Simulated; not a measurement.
# Ca2Al3NiSi4, a composed functional: a self-consistent calculation at fixed positions

Program: an electronic-structure code (development build), plane waves with its own PAW datasets. The cell is a crystal's, with a point defect. It was generated, and needn't be a real material.

## Input

Lengths are in Å, energies in eV and positions fractional. Keys for the starting density, mixing and convergence are left out.

```yaml
crystal:
  lattice:
    - [6.087614, 3.459394, -0.065974]
    - [-2.052559, 3.499845, -0.00242]
    - [-0.054975, -0.036574, 7.063865]
  atoms:
    - { symbol: Ca, position: [0.995851, 0.015633, 0.991567] }
    - { symbol: Ca, position: [0.492403, 0.501222, 0.994249] }
    - { symbol: Al, position: [0.17516, 0.49321, 0.626986] }
    - { symbol: Al, position: [0.667715, 0.038327, 0.634529] }
    - { symbol: Al, position: [0.325443, 0.982304, 0.375626] }
    - { symbol: Ni, position: [0.820456, 0.486329, 0.361496] }
    - { symbol: Si, position: [0.177013, 0.488533, 0.263728] }
    - { symbol: Si, position: [0.662835, 0.000368, 0.268352] }
    - { symbol: Si, position: [0.331002, 0.992123, 0.720042] }
    - { symbol: Si, position: [0.833033, 0.501373, 0.736796] }
kpoints:
  mp_grid: { grid: [3, 5, 3], shift: [0.0, 0.5, 0.0] }
magnetization:
  spin_polarized: false
scf:
  occupations: { method: fermi_dirac }
  lower_state_search: "off"
hamiltonian:
  pseudopotentials: { kind: paw }
  xc: { exchange: slater, correlation: vwn5 }
basis:
  ecutwfc: 420
```

## Result

- Free energy: -13295.5400 eV per cell, -1329.5540 eV per atom (its zero depends on the PAW datasets)
- Energy extrapolated to zero smearing: -13295.4636 eV per cell
- Valence electrons: 63
- k-points at the start of the run: 23
- Spin: not polarised

Electrons near each atom are the smooth valence density's integral over a sphere (radii in Å: Ca 1.40, Al 1.40, Ni 1.38, Si 1.40). The spheres may overlap, only waves up to 11 Å⁻¹ are summed, and the values aren't ionic charges.

| Atom | Electrons |
|---|---|
| Ca 1 | 8.50 |
| Ca 2 | 8.51 |
| Al 3 | 2.29 |
| Al 4 | 2.27 |
| Al 5 | 2.36 |
| Ni 6 | 17.51 |
| Si 7 | 3.45 |
| Si 8 | 3.35 |
| Si 9 | 3.63 |
| Si 10 | 3.46 |

Long-wave Fourier components of the smooth valence density, as its integral over the cell times exp(-iG·r), in electrons:

| h k l | d, Å | Re | Im |
|---|---|---|---|
| 0 0 1 | 7.063 | 0.27 | -10.6 |
| 1 0 0 | 7.000 | 5.97 | 13.0 |
| 1 0 -1 | 5.019 | -13.6 | -3.79 |
| 1 0 1 | 4.926 | 6.22 | -12.7 |
| 0 1 0 | 4.057 | -14.1 | -2.21 |
| 0 0 2 | 3.531 | 3.63 | 14.4 |
| 1 -1 0 | 3.531 | 0.64 | -10.7 |
| 0 1 -1 | 3.520 | 9.37 | -10.3 |
| 0 1 1 | 3.516 | 7.61 | 11.0 |
| 2 0 0 | 3.500 | -1.51 | 11.6 |
| 1 1 0 | 3.490 | 3.42 | -13.2 |
| 1 0 -2 | 3.177 | 11.2 | -8.17 |
| 1 -1 -1 | 3.169 | 23.1 | 3.15 |
| 2 0 -1 | 3.160 | 13.3 | -12.9 |

This state isn't known to be the ground state.
